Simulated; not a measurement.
# Cl6PdZn, PBEsol: a self-consistent calculation at fixed positions

Program: an electronic-structure code (development build), plane waves with its own PAW datasets. The cell is a slab in vacuum. It was generated, and needn't be a real material.

## Input

Lengths are in Å, energies in eV and positions fractional. Keys for the starting density, mixing and convergence are left out.

```yaml
crystal:
  lattice:
    - [5.829467, 0.0, 0.0]
    - [2.835524, -5.927184, 0.0]
    - [0.0, 0.0, 21.33828082]
  atoms:
    - { symbol: Cl, position: [0.354396, 0.760544, 0.39834512] }
    - { symbol: Cl, position: [0.496346, 0.559177, 0.55532922] }
    - { symbol: Cl, position: [0.93633, 0.6492, 0.49007714] }
    - { symbol: Cl, position: [0.423797, 0.056922, 0.52141925] }
    - { symbol: Cl, position: [0.92327, 0.959171, 0.60165488] }
    - { symbol: Cl, position: [0.83613, 0.169907, 0.42796725] }
    - { symbol: Pd, position: [0.714056, 0.760083, 0.57721145] }
    - { symbol: Zn, position: [0.38093, 0.402271, 0.45766019] }
kpoints:
  mp_grid: { grid: [4, 3, 1], shift: [0.0, 0.5, 0.0] }
magnetization:
  spin_polarized: false
scf:
  occupations: { method: fermi_dirac }
  lower_state_search: "off"
hamiltonian:
  pseudopotentials: { kind: paw }
  xc: pbesol
efield:
  axis: 3
  dipole_correction: true
  amplitude: -0.055
basis:
  ecutwfc: 420
```

## Result

- Free energy: -16553.1613 eV per cell, -2069.1452 eV per atom (its zero depends on the PAW datasets)
- Energy extrapolated to zero smearing: -16553.0083 eV per cell
- Valence electrons: 72
- k-points at the start of the run: 7
- Spin: not polarised

Electrons near each atom are the smooth valence density's integral over a sphere (radii in Å: Cl 1.28, Pd 1.40, Zn 1.40). The spheres may overlap, only waves up to 11 Å⁻¹ are summed, and the values aren't ionic charges.

| Atom | Electrons |
|---|---|
| Cl 1 | 5.97 |
| Cl 2 | 6.22 |
| Cl 3 | 6.20 |
| Cl 4 | 6.15 |
| Cl 5 | 6.18 |
| Cl 6 | 6.00 |
| Pd 7 | 17.50 |
| Zn 8 | 10.87 |

Long-wave Fourier components of the smooth valence density, as its integral over the cell times exp(-iG·r), in electrons:

| h k l | d, Å | Re | Im |
|---|---|---|---|
| 0 0 1 | 21.338 | -64.7 | 4.96 |
| 0 0 2 | 10.669 | 45.6 | -8.33 |
| 0 0 3 | 7.113 | -21.5 | 9.04 |
| 0 1 0 | 5.927 | -2.08 | 16.6 |
| 0 1 1 | 5.711 | -5.45 | -10.1 |
| 0 1 -1 | 5.711 | 11.7 | -17.5 |
| 0 0 4 | 5.335 | 0.16 | -6.90 |
| 1 0 0 | 5.259 | -11.9 | 10.4 |
| 1 1 0 | 5.203 | -3.72 | 7.73 |
| 0 1 2 | 5.181 | 9.91 | 0.39 |
| 0 1 -2 | 5.181 | -21.0 | 12.8 |
| 1 0 1 | 5.106 | 1.25 | -7.49 |
| 1 0 -1 | 5.106 | 21.5 | -9.96 |
| 1 1 1 | 5.055 | 4.65 | -16.2 |

This state isn't known to be the ground state.
